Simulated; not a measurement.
# Rh3TaSiAs, r2SCAN: a self-consistent calculation at fixed positions

Program: an electronic-structure code (development build), plane waves with its own PAW datasets. The cell is a stack of two films. It was generated, and needn't be a real material.

## Input

Lengths are in Å, energies in eV and positions fractional. Keys for the starting density, mixing and convergence are left out.

```yaml
crystal:
  lattice:
    - [3.826667, -0.061826, 0.045531]
    - [0.061826, -3.744484, -0.104735]
    - [0.083294, 0.191599, 6.889732]
  atoms:
    - { symbol: Rh, position: [0.963197, 0.122154, 0.090631] }
    - { symbol: Rh, position: [0.543261, 0.53671, 0.112163] }
    - { symbol: Rh, position: [0.496621, 0.139563, 0.421046] }
    - { symbol: Ta, position: [0.009806, 0.590078, 0.442376] }
    - { symbol: Si, position: [0.231602, 0.194421, 0.783202] }
    - { symbol: As, position: [0.798778, 0.62686, 0.756361] }
kpoints:
  mp_grid: { grid: [5, 5, 3], shift: [0.0, 0.5, 0.5] }
magnetization:
  spin_polarized: false
scf:
  occupations: { method: fermi_dirac }
  lower_state_search: "off"
hamiltonian:
  pseudopotentials: { kind: paw }
  xc: r2scan
basis:
  ecutwfc: 500
```

## Result

- Free energy: -34692.1190 eV per cell, -5782.0198 eV per atom (its zero depends on the PAW datasets)
- Energy extrapolated to zero smearing: -34692.0339 eV per cell
- Valence electrons: 83
- k-points at the start of the run: 38
- Spin: not polarised

Electrons near each atom are the smooth valence density's integral over a sphere (radii in Å: Rh 1.40, Ta 1.40, Si 1.40, As 1.40). The spheres may overlap, only waves up to 11 Å⁻¹ are summed, and the values aren't ionic charges.

| Atom | Electrons |
|---|---|
| Rh 1 | 16.54 |
| Rh 2 | 16.48 |
| Rh 3 | 16.47 |
| Ta 4 | 11.31 |
| Si 5 | 3.47 |
| As 6 | 14.52 |

Long-wave Fourier components of the smooth valence density, as its integral over the cell times exp(-iG·r), in electrons:

| h k l | d, Å | Re | Im |
|---|---|---|---|
| 0 0 1 | 6.880 | 1.91 | -12.9 |
| 1 0 0 | 3.824 | -0.56 | 14.7 |
| 0 1 0 | 3.739 | -9.44 | -4.61 |
| 0 0 2 | 3.440 | 6.85 | -6.15 |
| 1 0 1 | 3.379 | -1.14 | 13.0 |
| 0 1 -1 | 3.365 | 9.49 | 5.02 |
| 1 0 -1 | 3.307 | 10.3 | -2.20 |
| 0 1 1 | 3.210 | -14.2 | -5.95 |
| 1 1 0 | 2.720 | -3.20 | -3.60 |
| 1 -1 0 | 2.629 | 8.91 | -10.7 |
| 0 1 -2 | 2.606 | 7.28 | -14.7 |
| 1 0 2 | 2.590 | 2.90 | -10.5 |
| 1 1 -1 | 2.549 | 18.3 | -2.91 |
| 1 0 -2 | 2.526 | -5.86 | -3.66 |

This state isn't known to be the ground state.
